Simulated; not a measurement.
# La2O2I2, a composed functional: a self-consistent calculation at fixed positions

Program: an electronic-structure code (development build), plane waves with its own PAW datasets. The cell is disordered. It was generated, and needn't be a real material.

## Input

Lengths are in Å, energies in eV and positions fractional. Keys for the starting density, mixing and convergence are left out.

```yaml
crystal:
  lattice:
    - [6.005263, -0.008934, 0.455413]
    - [0.435652, 5.523576, -1.814612]
    - [0.389694, -0.150625, 5.370932]
  atoms:
    - { symbol: La, position: [0.094353, 0.808599, 0.529023] }
    - { symbol: La, position: [0.425454, 0.269243, 0.952346] }
    - { symbol: O, position: [0.885337, 0.530608, 0.078363] }
    - { symbol: O, position: [0.989363, 0.163394, 0.191248] }
    - { symbol: I, position: [0.61486, 0.542019, 0.523524] }
    - { symbol: I, position: [0.620909, 0.913573, 0.268639] }
kpoints:
  mp_grid: { grid: [3, 4, 4], shift: [0.5, 0.5, 0.5] }
magnetization:
  spin_polarized: false
scf:
  occupations: { method: fermi_dirac }
  lower_state_search: "off"
hamiltonian:
  pseudopotentials: { kind: paw }
  xc: { exchange: { pbe: 0.48, rpw86: 0.52 }, correlation: pbe }
basis:
  ecutwfc: 420
```

## Result

- Free energy: -28779.1110 eV per cell, -4796.5185 eV per atom (its zero depends on the PAW datasets)
- Energy extrapolated to zero smearing: -28779.0376 eV per cell
- Valence electrons: 68
- k-points at the start of the run: 24
- Spin: not polarised

Electrons near each atom are the smooth valence density's integral over a sphere (radii in Å: La 1.40, O 0.95, I 1.40). The spheres may overlap, only waves up to 11 Å⁻¹ are summed, and the values aren't ionic charges.

| Atom | Electrons |
|---|---|
| La 1 | 8.07 |
| La 2 | 8.09 |
| O 3 | 5.38 |
| O 4 | 5.35 |
| I 5 | 15.14 |
| I 6 | 15.09 |

Long-wave Fourier components of the smooth valence density, as the integral over the cell of the density times exp(-iG·r), in electrons:

| h k l | d, Å | Re | Im |
|---|---|---|---|
| 1 0 0 | 5.923 | -12.1 | 15.7 |
| 0 1 0 | 5.470 | -2.36 | 6.79 |
| 0 0 1 | 5.005 | -8.51 | -16.1 |
| 0 1 -1 | 4.551 | 1.33 | -4.11 |
| 1 1 0 | 4.248 | -3.98 | -5.75 |
| 1 0 1 | 4.200 | 16.6 | -5.24 |
| 1 -1 0 | 3.823 | 8.63 | -3.28 |
| 1 -1 1 | 3.738 | 8.75 | 7.47 |
| 1 0 -1 | 3.532 | -3.31 | -4.78 |
| 1 1 -1 | 3.492 | -10.3 | -4.44 |
| 0 1 1 | 3.188 | 6.02 | -22.9 |
| 1 1 1 | 3.034 | -14.1 | 16.5 |
| 2 0 0 | 2.962 | 10.9 | -15.2 |
| 0 2 -1 | 2.845 | -10.7 | 4.16 |

This state isn't known to be the ground state.
